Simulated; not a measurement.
# Cu2Ca6N6, a composed functional: a self-consistent calculation at fixed positions

Program: an electronic-structure code (development build), plane waves with its own PAW datasets. The cell is a known structure type with other elements put in, then strained and with its atoms displaced. It was generated, and needn't be a real material.

## Input

Lengths are in Å, energies in eV and positions fractional. Keys for the starting density, mixing and convergence are left out.

```yaml
crystal:
  lattice:
    - [6.76349, 0.000544, 0.002292]
    - [0.00041, 5.092801, 0.001246]
    - [1.30727, 0.001727, 6.633546]
  atoms:
    - { symbol: Cu, position: [0.791592, 0.246064, 0.320269] }
    - { symbol: Cu, position: [0.199907, 0.74915, 0.701484] }
    - { symbol: Ca, position: [0.406647, 0.251482, 0.881984] }
    - { symbol: Ca, position: [0.613598, 0.751181, 0.116972] }
    - { symbol: Ca, position: [0.882403, 0.245308, 0.843124] }
    - { symbol: Ca, position: [0.096995, 0.741242, 0.169832] }
    - { symbol: Ca, position: [0.325461, 0.256469, 0.410545] }
    - { symbol: Ca, position: [0.647356, 0.758394, 0.581924] }
    - { symbol: "N", position: [0.624575, 0.250807, 0.126229] }
    - { symbol: "N", position: [0.382585, 0.740167, 0.863575] }
    - { symbol: "N", position: [0.321445, 0.742542, 0.449917] }
    - { symbol: "N", position: [0.678499, 0.244893, 0.565184] }
    - { symbol: "N", position: [0.936007, 0.757392, 0.82757] }
    - { symbol: "N", position: [0.073914, 0.239973, 0.177118] }
kpoints:
  mp_grid: { grid: [3, 4, 3], shift: [0.5, 0.5, 0.5] }
magnetization:
  spin_polarized: false
scf:
  occupations: { method: fermi_dirac }
  lower_state_search: "off"
hamiltonian:
  pseudopotentials: { kind: paw }
  xc: { exchange: { rpbe: 0.11, slater: 0.89 }, correlation: lyp }
basis:
  ecutwfc: 420
```

## Result

- Free energy: -25858.0941 eV per cell, -1847.0067 eV per atom (its zero depends on the PAW datasets)
- Energy extrapolated to zero smearing: -25857.9247 eV per cell
- Valence electrons: 128
- k-points at the start of the run: 18
- Spin: not polarised

Electrons near each atom are the smooth valence density's integral over a sphere (radii in Å: Cu 1.40, Ca 1.40, N 1.02). The spheres may overlap, only waves up to 11 Å⁻¹ are summed, and the values aren't ionic charges.

| Atom | Electrons |
|---|---|
| Cu 1 | 19.68 |
| Cu 2 | 19.89 |
| Ca 3 | 8.60 |
| Ca 4 | 8.57 |
| Ca 5 | 8.58 |
| Ca 6 | 8.50 |
| Ca 7 | 8.55 |
| Ca 8 | 8.62 |
| N 9 | 4.73 |
| N 10 | 4.76 |
| N 11 | 4.77 |
| N 12 | 4.84 |
| N 13 | 4.65 |
| N 14 | 4.59 |

Long-wave Fourier components of the smooth valence density, as its integral over the cell times exp(-iG·r), in electrons:

| h k l | d, Å | Re | Im |
|---|---|---|---|
| 1 0 0 | 6.635 | -1.67 | 1.13 |
| 0 0 1 | 6.633 | -4.09 | 0.78 |
| 1 0 1 | 5.224 | 23.6 | -1.03 |
| 0 1 0 | 5.093 | 0.34 | -0.08 |
| 1 0 -1 | 4.294 | -15.8 | 0.73 |
| 0 1 1 | 4.040 | -26.8 | 1.32 |
| 1 1 0 | 4.040 | 29.8 | 2.73 |
| 1 -1 0 | 4.040 | -28.8 | 0.97 |
| 0 1 -1 | 4.038 | 26.4 | 0.96 |
| 1 1 1 | 3.647 | -13.7 | 3.72 |
| 1 -1 1 | 3.646 | 14.3 | -4.53 |
| 2 0 0 | 3.318 | -23.8 | -2.67 |
| 0 0 2 | 3.317 | -19.8 | 3.37 |
| 1 -1 -1 | 3.283 | 1.37 | -0.04 |

This state isn't known to be the ground state.
